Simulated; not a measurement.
# Pb2Ni4O8, a composed functional: a self-consistent calculation at fixed positions

Program: an electronic-structure code (development build), plane waves with its own PAW datasets. The cell is a known structure type with other elements put in, at an estimated volume, with no exact symmetry. It was generated, and needn't be a real material.

## Input

Lengths are in Å, energies in eV and positions fractional. Keys for the starting density, mixing and convergence are left out.

```yaml
crystal:
  lattice:
    - [2.702881, 0.0, 4.319515]
    - [0.0, 8.11217, 0.0]
    - [-2.39336, 0.0, 4.319515]
  atoms:
    - { symbol: Pb, position: [0.0599, 0.25, 0.9703] }
    - { symbol: Pb, position: [0.947, 0.7501, 0.027] }
    - { symbol: Ni, position: [0.3488, 0.0535, 0.3639] }
    - { symbol: Ni, position: [0.6585, 0.9486, 0.7095] }
    - { symbol: Ni, position: [0.6576, 0.5523, 0.7098] }
    - { symbol: Ni, position: [0.3478, 0.4476, 0.364] }
    - { symbol: O, position: [0.3684, 0.0607, 0.0031] }
    - { symbol: O, position: [0.3668, 0.4426, 0.9999] }
    - { symbol: O, position: [0.0042, 0.9985, 0.6711] }
    - { symbol: O, position: [0.001, 0.5028, 0.6714] }
    - { symbol: O, position: [0.6349, 0.8408, 0.3663] }
    - { symbol: O, position: [0.6399, 0.5608, 0.3643] }
    - { symbol: O, position: [0.6242, 0.7523, 0.8641] }
    - { symbol: O, position: [0.3868, 0.2494, 0.4838] }
kpoints:
  mp_grid: { grid: [4, 3, 4], shift: [0.5, 0.5, 0.0] }
magnetization:
  spin_polarized: false
scf:
  occupations: { method: fermi_dirac }
  lower_state_search: "off"
hamiltonian:
  pseudopotentials: { kind: paw }
  xc: { exchange: pbe, correlation: lda }
basis:
  ecutwfc: 420
```

## Result

- Free energy: -52075.7905 eV per cell, -3719.6993 eV per atom (its zero depends on the PAW datasets)
- Energy extrapolated to zero smearing: -52075.6160 eV per cell
- Valence electrons: 148
- k-points at the start of the run: 24
- Spin: not polarised

Electrons near each atom are the smooth valence density's integral over a sphere (radii in Å: Pb 1.40, Ni 1.38, O 0.95). The spheres may overlap, only waves up to 11 Å⁻¹ are summed, and the values aren't ionic charges.

| Atom | Electrons |
|---|---|
| Pb 1 | 12.03 |
| Pb 2 | 12.52 |
| Ni 3 | 19.00 |
| Ni 4 | 19.18 |
| Ni 5 | 19.59 |
| Ni 6 | 19.48 |
| O 7 | 5.81 |
| O 8 | 5.81 |
| O 9 | 5.77 |
| O 10 | 5.77 |
| O 11 | 5.81 |
| O 12 | 5.79 |
| O 13 | 5.81 |
| O 14 | 5.82 |

Long-wave Fourier components of the smooth valence density, as its integral over the cell times exp(-iG·r), in electrons:

| h k l | d, Å | Re | Im |
|---|---|---|---|
| 0 1 0 | 8.112 | -2.17 | 2.83 |
| 1 0 0 | 4.458 | -27.2 | 0.55 |
| 0 0 1 | 4.320 | -11.5 | 11.4 |
| 1 0 1 | 4.319 | -11.3 | 11.8 |
| 0 2 0 | 4.056 | 37.7 | 0.72 |
| 1 1 0 | 3.907 | -35.4 | -2.03 |
| 1 -1 0 | 3.907 | 37.6 | -0.78 |
| 0 1 1 | 3.813 | -12.0 | 5.99 |
| 0 1 -1 | 3.813 | 14.4 | 3.06 |
| 1 1 1 | 3.813 | 12.5 | -3.61 |
| 1 -1 1 | 3.813 | -16.5 | 4.24 |
| 1 2 0 | 3.000 | -28.6 | -3.71 |
| 1 -2 0 | 3.000 | -26.6 | -2.57 |
| 0 2 1 | 2.957 | -30.1 | 7.76 |

This state isn't known to be the ground state.
